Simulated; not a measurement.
# Mn2F4, a composed functional: a self-consistent calculation at fixed positions

Program: an electronic-structure code (development build), plane waves with its own PAW datasets. The cell is a known structure type with other elements put in, at an estimated volume. It was generated, and needn't be a real material.

## Input

Lengths are in Å, energies in eV and positions fractional. Keys for the starting density, mixing and convergence are left out.

```yaml
crystal:
  lattice:
    - [4.601621, 0.0, 0.0]
    - [0.0, 4.601621, 0.0]
    - [0.0, 0.0, 3.06553]
  atoms:
    - { symbol: Mn, position: [0.0, 0.0, 0.0], spin: 4.5 }
    - { symbol: Mn, position: [0.5, 0.5, 0.5], spin: -4.5 }
    - { symbol: F, position: [0.3035, 0.3035, 0.0] }
    - { symbol: F, position: [0.1965, 0.8035, 0.5] }
    - { symbol: F, position: [0.6965, 0.6965, 0.0] }
    - { symbol: F, position: [0.8035, 0.1965, 0.5] }
kpoints:
  mp_grid: { grid: [4, 4, 6], shift: [0, 0, 0] }
magnetization:
  spin_polarized: true
scf:
  occupations: { method: fermi_dirac }
hamiltonian:
  pseudopotentials: { kind: paw }
  xc:
    exchange: pbe
    correlation: pbe
    exx: { coeff: 0.28, omega: 0.112 }
basis:
  ecutwfc: 420
```

## Result

- Free energy: -11033.6908 eV per cell, -1838.9485 eV per atom (its zero depends on the PAW datasets)
- Energy extrapolated to zero smearing: -11033.6908 eV per cell
- Valence electrons: 58
- k-points at the start of the run: 28
- Spin: collinear
- Total spin moment of the cell: about 0.0 μB

Electrons near each atom are the smooth valence density's integral over a sphere (radii in Å: Mn 1.40, F 0.96). The spheres may overlap, only waves up to 11 Å⁻¹ are summed, and the values aren't ionic charges. The spin moments are the program's own, from other spheres that don't overlap.

| Atom | Electrons | Spin moment, μB |
|---|---|---|
| Mn 1 | 14.81 | 4.11 |
| Mn 2 | 14.81 | -4.11 |
| F 3 | 6.86 | -0.04 |
| F 4 | 6.86 | 0.04 |
| F 5 | 6.86 | -0.04 |
| F 6 | 6.86 | 0.04 |

Long-wave Fourier components of the smooth valence density, as its integral over the cell times exp(-iG·r), in electrons:

| h k l | d, Å | Re | Im |
|---|---|---|---|
| 1 1 0 | 3.254 | 24.1 | 0.00 |
| 1 -1 0 | 3.254 | 24.1 | 0.00 |
| 0 1 1 | 2.551 | 12.2 | 0.00 |
| 0 1 -1 | 2.551 | 12.2 | 0.00 |
| 1 0 1 | 2.551 | 12.2 | 0.00 |
| 1 0 -1 | 2.551 | 12.2 | 0.00 |
| 0 2 0 | 2.301 | 2.99 | 0.00 |
| 2 0 0 | 2.301 | 2.99 | 0.00 |
| 1 1 1 | 2.231 | -16.1 | 0.00 |
| 1 1 -1 | 2.231 | -16.1 | 0.00 |
| 1 -1 1 | 2.231 | 16.1 | 0.00 |
| 1 -1 -1 | 2.231 | 16.1 | 0.00 |
| 1 2 0 | 2.058 | 9.79 | 0.00 |
| 1 -2 0 | 2.058 | -9.79 | 0.00 |

This state isn't known to be the ground state.
